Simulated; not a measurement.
# Ba2YO6Re, r2SCAN: a self-consistent calculation at fixed positions

Program: an electronic-structure code (development build), plane waves with its own PAW datasets. The cell is a slab in vacuum. It was generated, and needn't be a real material.

## Input

Lengths are in Å, energies in eV and positions fractional. Keys for the starting density, mixing and convergence are left out.

```yaml
crystal:
  lattice:
    - [5.856633, 0.0, 0.0]
    - [2.745784, 5.061687, 0.0]
    - [0.0, 0.0, 15.361184]
  atoms:
    - { symbol: Ba, position: [0.377296, 0.377641, 0.112273] }
    - { symbol: Ba, position: [0.053173, 0.04228, 0.277919] }
    - { symbol: "Y", position: [0.690558, 0.717458, 0.202009] }
    - { symbol: O, position: [0.525009, 0.561315, 0.27584] }
    - { symbol: O, position: [0.872399, 0.3877, 0.127921] }
    - { symbol: O, position: [0.900596, 0.872793, 0.123984] }
    - { symbol: O, position: [0.556649, 0.06843, 0.280993] }
    - { symbol: O, position: [0.374302, 0.857462, 0.116642] }
    - { symbol: O, position: [0.056414, 0.55146, 0.272748] }
    - { symbol: Re, position: [0.052111, 0.024272, 0.03512] }
kpoints:
  mp_grid: { grid: [4, 4, 1], shift: [0.0, 0.5, 0.0] }
magnetization:
  spin_polarized: false
scf:
  occupations: { method: fermi_dirac }
  lower_state_search: "off"
hamiltonian:
  pseudopotentials: { kind: paw }
  xc: r2scan
basis:
  ecutwfc: 500
```

## Result

- Free energy: -30077.0359 eV per cell, -3007.7036 eV per atom (its zero depends on the PAW datasets)
- Energy extrapolated to zero smearing: -30076.7543 eV per cell
- Valence electrons: 82
- k-points at the start of the run: 8
- Spin: not polarised

Electrons near each atom are the smooth valence density's integral over a sphere (radii in Å: Ba 1.40, Y 1.40, O 0.95, Re 1.40). The spheres may overlap, only waves up to 11 Å⁻¹ are summed, and the values aren't ionic charges.

| Atom | Electrons |
|---|---|
| Ba 1 | 7.33 |
| Ba 2 | 7.32 |
| Y 3 | 9.73 |
| O 4 | 5.55 |
| O 5 | 5.60 |
| O 6 | 5.61 |
| O 7 | 5.47 |
| O 8 | 5.65 |
| O 9 | 5.48 |
| Re 10 | 13.30 |

Long-wave Fourier components of the smooth valence density, as its integral over the cell times exp(-iG·r), in electrons:

| h k l | d, Å | Re | Im |
|---|---|---|---|
| 0 0 1 | 15.361 | 32.6 | -59.1 |
| 0 0 2 | 7.681 | -18.4 | -28.1 |
| 1 0 0 | 5.148 | 8.61 | 1.36 |
| 0 0 3 | 5.120 | -0.48 | 0.24 |
| 0 1 0 | 5.062 | 9.10 | 6.33 |
| 1 1 0 | 4.990 | 6.60 | -7.96 |
| 1 0 1 | 4.881 | 14.4 | -2.84 |
| 1 0 -1 | 4.881 | 4.95 | -2.02 |
| 0 1 1 | 4.807 | 16.3 | 0.61 |
| 0 1 -1 | 4.807 | 2.12 | 1.57 |
| 1 1 1 | 4.746 | 4.67 | -4.42 |
| 1 1 -1 | 4.746 | 12.6 | -7.71 |
| 1 0 2 | 4.276 | 12.1 | -12.4 |
| 1 0 -2 | 4.276 | 8.28 | -5.08 |

This state isn't known to be the ground state.
